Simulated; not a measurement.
# Br6AuRb2Zn, a composed functional: a self-consistent calculation at fixed positions

Program: an electronic-structure code (development build), plane waves with its own PAW datasets. The cell is a crystal's, with a point defect. It was generated, and needn't be a real material.

## Input

Lengths are in Å, energies in eV and positions fractional. Keys for the starting density, mixing and convergence are left out.

```yaml
crystal:
  lattice:
    - [0.103907, 7.228065, -0.123568]
    - [3.176871, -3.662382, 5.713279]
    - [5.520287, 3.784609, -5.72028]
  atoms:
    - { symbol: Br, position: [0.262509, 0.248533, 0.698678] }
    - { symbol: Br, position: [0.683725, 0.770397, 0.374731] }
    - { symbol: Au, position: [0.047196, 0.045051, 0.003739] }
    - { symbol: Rb, position: [0.806219, 0.322018, 0.783965] }
    - { symbol: Rb, position: [0.256483, 0.711671, 0.248241] }
    - { symbol: Zn, position: [0.449515, 0.464846, 0.482496] }
    - { symbol: Br, position: [0.292088, 0.223038, 0.170156] }
    - { symbol: Br, position: [0.150403, 0.748018, 0.8757] }
    - { symbol: Br, position: [0.734646, 0.760044, 0.816096] }
    - { symbol: Br, position: [0.871174, 0.280223, 0.140367] }
kpoints:
  mp_grid: { grid: [3, 3, 3], shift: [0.0, 0.0, 0.5] }
magnetization:
  spin_polarized: false
scf:
  occupations: { method: gaussian, width: 0.0425 }
  lower_state_search: "off"
hamiltonian:
  pseudopotentials: { kind: paw }
  xc:
    exchange: { pbe: { weight: 1.0, kappa: 1.053, mu: 0.2393 } }
    correlation: pbe
total_charge: 2
basis:
  ecutwfc: 420
```

## Result

- Free energy: -39879.4070 eV per cell, -3987.9407 eV per atom (its zero depends on the PAW datasets)
- Energy extrapolated to zero smearing: -39879.4002 eV per cell
- Valence electrons: 89
- k-points at the start of the run: 14
- Spin: not polarised

Electrons near each atom are the smooth valence density's integral over a sphere (radii in Å: Br 1.40, Au 1.40, Rb 1.40, Zn 1.40). The spheres may overlap, only waves up to 11 Å⁻¹ are summed, and the values aren't ionic charges.

| Atom | Electrons |
|---|---|
| Br 1 | 5.95 |
| Br 2 | 5.96 |
| Au 3 | 18.02 |
| Rb 4 | 7.45 |
| Rb 5 | 7.43 |
| Zn 6 | 10.86 |
| Br 7 | 6.12 |
| Br 8 | 6.07 |
| Br 9 | 5.82 |
| Br 10 | 6.17 |

Long-wave Fourier components of the smooth valence density, as its integral over the cell times exp(-iG·r), in electrons:

| h k l | d, Å | Re | Im |
|---|---|---|---|
| 0 0 1 | 7.550 | 15.3 | -0.50 |
| 0 1 0 | 6.249 | 1.72 | -6.30 |
| 1 -1 1 | 6.181 | 4.76 | -3.09 |
| 1 0 0 | 5.995 | 10.2 | -9.26 |
| 0 1 -1 | 5.652 | 20.4 | -4.83 |
| 1 0 1 | 5.571 | 22.8 | 1.60 |
| 1 -1 0 | 5.455 | 24.3 | 2.77 |
| 1 -1 2 | 4.311 | 27.2 | 0.03 |
| 0 1 1 | 4.264 | 25.7 | -5.26 |
| 1 0 -1 | 4.135 | 34.7 | -6.17 |
| 0 0 2 | 3.775 | 3.86 | 4.55 |
| 1 -2 1 | 3.744 | 24.2 | 0.34 |
| 1 0 2 | 3.734 | -4.40 | -6.93 |
| 0 1 -2 | 3.724 | 24.9 | -0.36 |

This state isn't known to be the ground state.
